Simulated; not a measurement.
# Nb2Br10, r2SCAN: a self-consistent calculation at fixed positions

Program: an electronic-structure code (development build), plane waves with its own PAW datasets. The cell is a known structure type with other elements put in, then strained and with its atoms displaced. It was generated, and needn't be a real material.

## Input

Lengths are in Å, energies in eV and positions fractional. Keys for the starting density, mixing and convergence are left out.

```yaml
crystal:
  lattice:
    - [4.332467, -1.041878, 5.457636]
    - [-3.446856, 9.669355, 0.028743]
    - [-3.069698, -0.892505, 5.476787]
  atoms:
    - { symbol: Nb, position: [0.202015, 0.221157, 0.89633] }
    - { symbol: Nb, position: [0.802499, 0.775269, 0.143107] }
    - { symbol: Br, position: [0.818797, 0.066206, 0.250438] }
    - { symbol: Br, position: [0.165771, 0.940418, 0.806264] }
    - { symbol: Br, position: [0.384254, 0.156542, 0.129452] }
    - { symbol: Br, position: [0.609911, 0.831058, 0.834492] }
    - { symbol: Br, position: [0.007466, 0.280437, 0.695682] }
    - { symbol: Br, position: [0.008156, 0.73667, 0.318832] }
    - { symbol: Br, position: [0.613413, 0.362843, 0.527068] }
    - { symbol: Br, position: [0.39856, 0.633917, 0.47666] }
    - { symbol: Br, position: [0.1656, 0.426828, 0.109919] }
    - { symbol: Br, position: [0.786073, 0.549411, 0.925679] }
kpoints:
  mp_grid: { grid: [3, 2, 3], shift: [0.0, 0.5, 0.0] }
magnetization:
  spin_polarized: false
scf:
  occupations: { method: cold, width: 0.2693 }
  lower_state_search: "off"
hamiltonian:
  pseudopotentials: { kind: paw }
  xc: r2scan
basis:
  ecutwfc: 500
```

## Result

- Free energy: -37065.4029 eV per cell, -3088.7836 eV per atom (its zero depends on the PAW datasets)
- Energy extrapolated to zero smearing: -37065.4029 eV per cell
- Valence electrons: 96
- k-points at the start of the run: 9
- Spin: not polarised

Electrons near each atom are the smooth valence density's integral over a sphere (radii in Å: Nb 1.40, Br 1.40). The spheres may overlap, only waves up to 11 Å⁻¹ are summed, and the values aren't ionic charges.

| Atom | Electrons |
|---|---|
| Nb 1 | 11.00 |
| Nb 2 | 11.01 |
| Br 3 | 6.06 |
| Br 4 | 6.11 |
| Br 5 | 6.08 |
| Br 6 | 6.01 |
| Br 7 | 6.10 |
| Br 8 | 6.17 |
| Br 9 | 6.00 |
| Br 10 | 6.00 |
| Br 11 | 6.02 |
| Br 12 | 5.97 |

Long-wave Fourier components of the smooth valence density, as the integral over the cell of the density times exp(-iG·r), in electrons:

| h k l | d, Å | Re | Im |
|---|---|---|---|
| 0 1 0 | 9.458 | 0.44 | -0.83 |
| 1 -1 0 | 6.265 | 23.0 | -0.39 |
| 1 0 0 | 5.975 | 9.40 | 0.55 |
| 0 0 1 | 5.723 | 17.4 | -1.98 |
| 1 0 1 | 5.471 | 18.4 | -5.23 |
| 0 1 1 | 5.379 | 17.8 | -2.50 |
| 1 -1 1 | 5.128 | 12.5 | -3.42 |
| 0 2 0 | 4.729 | -19.0 | 1.04 |
| 1 -2 0 | 4.699 | 0.53 | -1.68 |
| 0 1 -1 | 4.524 | -4.11 | -2.05 |
| 1 1 1 | 4.421 | -3.86 | -2.14 |
| 1 1 0 | 4.348 | -15.8 | -1.87 |
| 0 2 1 | 4.051 | -11.5 | 0.33 |
| 1 -2 1 | 3.923 | -10.4 | 2.63 |

This state isn't known to be the ground state.
